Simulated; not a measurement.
# Mg6Se6, r2SCAN: a self-consistent calculation at fixed positions

Program: an electronic-structure code (development build), plane waves with its own PAW datasets. The cell is a slab in vacuum. It was generated, and needn't be a real material.

## Input

Lengths are in Å, energies in eV and positions fractional. Keys for the starting density, mixing and convergence are left out.

```yaml
crystal:
  lattice:
    - [3.856154, 0.0, 0.0]
    - [1.954081, -3.327724, 0.0]
    - [0.0, 0.0, 34.0836116]
  atoms:
    - { symbol: Mg, position: [0.099029, 0.113473, 0.24938672] }
    - { symbol: Mg, position: [0.335863, 0.456261, 0.33762164] }
    - { symbol: Mg, position: [0.725041, 0.711225, 0.43422167] }
    - { symbol: Mg, position: [0.088816, 0.995962, 0.52558776] }
    - { symbol: Mg, position: [0.446435, 0.347026, 0.61604856] }
    - { symbol: Mg, position: [0.72959, 0.671597, 0.69832565] }
    - { symbol: Se, position: [0.711346, 0.713616, 0.2871807] }
    - { symbol: Se, position: [0.073282, 0.998904, 0.37800756] }
    - { symbol: Se, position: [0.731895, 0.258785, 0.47695247] }
    - { symbol: Se, position: [0.723404, 0.750228, 0.56739111] }
    - { symbol: Se, position: [0.11879, 0.052269, 0.65591576] }
    - { symbol: Se, position: [0.416301, 0.46656, 0.75061328] }
kpoints:
  mp_grid: { grid: [5, 5, 1], shift: [0.0, 0.5, 0.0] }
magnetization:
  spin_polarized: false
scf:
  occupations: { method: gaussian, width: 0.1982 }
  lower_state_search: "off"
hamiltonian:
  pseudopotentials: { kind: paw }
  xc: r2scan
efield:
  axis: 3
  dipole_correction: true
  amplitude: -0.093
basis:
  ecutwfc: 500
```

## Result

- Free energy: -44437.6587 eV per cell, -3703.1382 eV per atom (its zero depends on the PAW datasets)
- Energy extrapolated to zero smearing: -44437.6225 eV per cell
- Valence electrons: 156
- k-points at the start of the run: 13
- Spin: not polarised

Electrons near each atom are the smooth valence density's integral over a sphere (radii in Å: Mg 1.40, Se 1.40). The spheres may overlap, only waves up to 11 Å⁻¹ are summed, and the values aren't ionic charges.

| Atom | Electrons |
|---|---|
| Mg 1 | 8.94 |
| Mg 2 | 9.05 |
| Mg 3 | 9.02 |
| Mg 4 | 9.45 |
| Mg 5 | 9.00 |
| Mg 6 | 9.02 |
| Se 7 | 15.31 |
| Se 8 | 15.26 |
| Se 9 | 15.49 |
| Se 10 | 15.30 |
| Se 11 | 15.35 |
| Se 12 | 14.80 |

Long-wave Fourier components of the smooth valence density, as its integral over the cell times exp(-iG·r), in electrons:

| h k l | d, Å | Re | Im |
|---|---|---|---|
| 0 0 1 | 34.084 | -89.0 | 2.12 |
| 0 0 2 | 17.042 | -14.7 | -1.79 |
| 0 0 3 | 11.361 | 28.0 | 2.76 |
| 0 0 4 | 8.521 | 13.0 | -4.23 |
| 0 0 5 | 6.817 | -14.3 | -0.14 |
| 0 0 6 | 5.681 | -9.27 | 5.33 |
| 0 0 7 | 4.869 | 1.71 | -0.27 |
| 0 0 8 | 4.261 | 15.2 | -6.15 |
| 0 0 9 | 3.787 | 0.13 | -4.42 |
| 0 0 10 | 3.408 | -22.1 | 22.7 |
| 1 1 0 | 3.348 | 13.8 | -18.2 |
| 1 1 1 | 3.332 | -19.4 | 16.1 |
| 1 1 -1 | 3.332 | -0.69 | 4.84 |
| 0 1 0 | 3.328 | 4.52 | 6.26 |

This state isn't known to be the ground state.
